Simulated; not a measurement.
# Cu4Zn4, r2SCAN: a self-consistent calculation at fixed positions

Program: an electronic-structure code (development build), plane waves with its own PAW datasets. The cell is strained, with displaced atoms. It was generated, and needn't be a real material.

## Input

Lengths are in Å, energies in eV and positions fractional. Keys for the starting density, mixing and convergence are left out.

```yaml
crystal:
  lattice:
    - [2.848025, 2.907737, -3.035558]
    - [-2.855234, 2.986386, 3.106998]
    - [2.696343, 0.032115, 2.915991]
  atoms:
    - { symbol: Cu, position: [0.013695, 0.96836, 0.083075] }
    - { symbol: Cu, position: [0.523874, 0.49245, 0.060533] }
    - { symbol: Cu, position: [0.765185, 0.208151, 0.456244] }
    - { symbol: Cu, position: [0.224501, 0.786779, 0.523566] }
    - { symbol: Zn, position: [0.246149, 0.1688, 0.458621] }
    - { symbol: Zn, position: [0.772433, 0.751627, 0.440242] }
    - { symbol: Zn, position: [0.545521, 0.056422, 0.046935] }
    - { symbol: Zn, position: [0.080695, 0.553426, 0.933986] }
kpoints:
  mp_grid: { grid: [4, 4, 5], shift: [0.0, 0.5, 0.0] }
magnetization:
  spin_polarized: false
scf:
  occupations: { method: fermi_dirac, width: 0.0853 }
  lower_state_search: "off"
hamiltonian:
  pseudopotentials: { kind: paw }
  xc: r2scan
basis:
  ecutwfc: 500
```

## Result

- Free energy: -39821.4410 eV per cell, -4977.6801 eV per atom (its zero depends on the PAW datasets)
- Energy extrapolated to zero smearing: -39821.4159 eV per cell
- Valence electrons: 124
- k-points at the start of the run: 40
- Spin: not polarised

Electrons near each atom are the smooth valence density's integral over a sphere (radii in Å: Cu 1.40, Zn 1.40). The spheres may overlap, only waves up to 11 Å⁻¹ are summed, and the values aren't ionic charges.

| Atom | Electrons |
|---|---|
| Cu 1 | 19.59 |
| Cu 2 | 18.86 |
| Cu 3 | 19.09 |
| Cu 4 | 19.63 |
| Zn 5 | 12.56 |
| Zn 6 | 12.26 |
| Zn 7 | 12.07 |
| Zn 8 | 11.83 |

Long-wave Fourier components of the smooth valence density, as its integral over the cell times exp(-iG·r), in electrons:

| h k l | d, Å | Re | Im |
|---|---|---|---|
| 0 1 0 | 4.857 | 13.1 | 3.82 |
| 1 0 0 | 4.776 | 5.25 | -0.96 |
| 1 -1 0 | 4.178 | 0.25 | -13.2 |
| 0 0 1 | 3.960 | -2.78 | -21.1 |
| 0 1 1 | 3.157 | -17.9 | -8.80 |
| 1 0 -1 | 3.096 | -16.6 | -2.87 |
| 1 0 1 | 3.002 | 2.80 | 3.05 |
| 1 -1 -1 | 2.990 | 24.3 | 16.5 |
| 0 1 -1 | 2.988 | -6.36 | 9.27 |
| 1 1 0 | 2.946 | 29.8 | 9.87 |
| 1 -1 1 | 2.771 | 17.7 | -16.0 |
| 1 -2 0 | 2.536 | -10.7 | -8.34 |
| 2 -1 0 | 2.501 | -12.7 | 2.66 |
| 0 2 0 | 2.429 | 2.23 | -10.0 |

This state isn't known to be the ground state.
